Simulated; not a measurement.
# LaCo2Si2, PBE: a self-consistent calculation at fixed positions

Program: an electronic-structure code (development build), plane waves with its own PAW datasets. The cell is a known structure type with other elements put in, at an estimated volume. It was generated, and needn't be a real material.

## Input

Lengths are in Å, energies in eV and positions fractional. Keys for the starting density, mixing and convergence are left out.

```yaml
crystal:
  lattice:
    - [0.0, 3.915431, 0.0]
    - [3.915431, 0.0, 0.0]
    - [1.957715, 1.957715, -5.530792]
  atoms:
    - { symbol: La, position: [0.0, 0.0, 0.0] }
    - { symbol: Co, position: [0.75, 0.25, 0.5] }
    - { symbol: Co, position: [0.25, 0.75, 0.5] }
    - { symbol: Si, position: [0.375, 0.375, 0.25] }
    - { symbol: Si, position: [0.625, 0.625, 0.75] }
kpoints:
  mp_grid: { grid: [5, 5, 3], shift: [0.0, 0.0, 0.5] }
magnetization:
  spin_polarized: false
scf:
  occupations: { method: fermi_dirac, width: 0.1152 }
  lower_state_search: "off"
hamiltonian:
  pseudopotentials: { kind: paw }
  xc: pbe
basis:
  ecutwfc: 420
```

## Result

- Free energy: -17777.1577 eV per cell, -3555.4315 eV per atom (its zero depends on the PAW datasets)
- Energy extrapolated to zero smearing: -17777.0751 eV per cell
- Valence electrons: 53
- k-points at the start of the run: 24
- Spin: not polarised

Electrons near each atom are the smooth valence density's integral over a sphere (radii in Å: La 1.40, Co 1.39, Si 1.40). The spheres may overlap, only waves up to 11 Å⁻¹ are summed, and the values aren't ionic charges.

| Atom | Electrons |
|---|---|
| La 1 | 8.25 |
| Co 2 | 16.76 |
| Co 3 | 16.76 |
| Si 4 | 3.53 |
| Si 5 | 3.53 |

Long-wave Fourier components of the smooth valence density, as its integral over the cell times exp(-iG·r), in electrons:

| h k l | d, Å | Re | Im |
|---|---|---|---|
| 0 0 1 | 5.531 | -23.0 | 0.00 |
| 0 1 1 | 3.691 | 3.02 | 0.00 |
| 1 0 1 | 3.691 | 3.02 | 0.00 |
| 0 1 0 | 3.691 | 3.02 | 0.00 |
| 1 0 0 | 3.691 | 3.02 | 0.00 |
| 1 1 1 | 2.769 | -19.1 | 0.00 |
| 1 -1 0 | 2.769 | -19.1 | 0.00 |
| 0 0 2 | 2.765 | 25.7 | 0.00 |
| 0 1 2 | 2.684 | 4.28 | 0.00 |
| 0 1 -1 | 2.684 | 4.28 | 0.00 |
| 1 0 2 | 2.684 | 4.28 | 0.00 |
| 1 0 -1 | 2.684 | 4.28 | 0.00 |
| 1 1 0 | 2.476 | 25.1 | 0.00 |
| 1 -1 1 | 2.476 | 25.1 | 0.00 |

This state isn't known to be the ground state.
